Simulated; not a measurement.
# Pt2Si, a composed functional: a self-consistent calculation at fixed positions

Program: an electronic-structure code (development build), plane waves with its own PAW datasets. The cell matches entry 1539010 of the Crystallography Open Database, at 1.008 times its volume per atom.

## Input

Lengths are in Å, energies in eV and positions fractional. Keys for the starting density, mixing and convergence are left out.

```yaml
crystal:
  lattice:
    - [-1.97940714, 1.97940714, 2.98966686]
    - [1.97940714, -1.97940714, 2.98966686]
    - [1.97940714, 1.97940714, -2.98966686]
  atoms:
    - { symbol: Pt, position: [0.75, 0.25, 0.5] }
    - { symbol: Pt, position: [0.25, 0.75, 0.5] }
    - { symbol: Si, position: [0.0, 0.0, 0.0] }
kpoints:
  mp_grid: { grid: [5, 5, 6], shift: [0.0, 0.0, 0.5] }
magnetization:
  spin_polarized: false
scf:
  occupations: { method: gaussian, width: 0.0239 }
  lower_state_search: "off"
hamiltonian:
  pseudopotentials: { kind: paw }
  xc: { exchange: pbe, correlation: lyp }
basis:
  ecutwfc: 420
```

## Result

- Free energy: -25655.8552 eV per cell, -8551.9517 eV per atom (its zero depends on the PAW datasets)
- Energy extrapolated to zero smearing: -25655.8548 eV per cell
- Valence electrons: 40
- k-points at the start of the run: 45
- Spin: not polarised

Electrons near each atom are the smooth valence density's integral over a sphere (radii in Å: Pt 1.40, Si 1.40). The spheres may overlap, only waves up to 11 Å⁻¹ are summed, and the values aren't ionic charges.

| Atom | Electrons |
|---|---|
| Pt 1 | 17.22 |
| Pt 2 | 17.22 |
| Si 3 | 4.08 |

Long-wave Fourier components of the smooth valence density, as its integral over the cell times exp(-iG·r), in electrons:

| h k l | d, Å | Re | Im |
|---|---|---|---|
| 0 1 0 | 3.301 | 1.34 | 0.00 |
| 0 1 -1 | 3.301 | 1.34 | 0.00 |
| 1 0 0 | 3.301 | 1.34 | 0.00 |
| 1 0 -1 | 3.301 | 1.34 | 0.00 |
| 1 1 -1 | 2.990 | -20.5 | 0.00 |
| 0 0 1 | 2.799 | -19.4 | 0.00 |
| 1 -1 0 | 2.799 | -19.4 | 0.00 |
| 0 2 -1 | 2.043 | 13.3 | 0.00 |
| 1 1 0 | 2.043 | 13.3 | 0.00 |
| 1 1 -2 | 2.043 | 13.3 | 0.00 |
| 2 0 -1 | 2.043 | 13.3 | 0.00 |
| 1 -1 1 | 1.979 | 12.5 | 0.00 |
| 1 -1 -1 | 1.979 | 12.5 | 0.00 |
| 1 2 -2 | 1.780 | -0.22 | 0.00 |

This state isn't known to be the ground state.
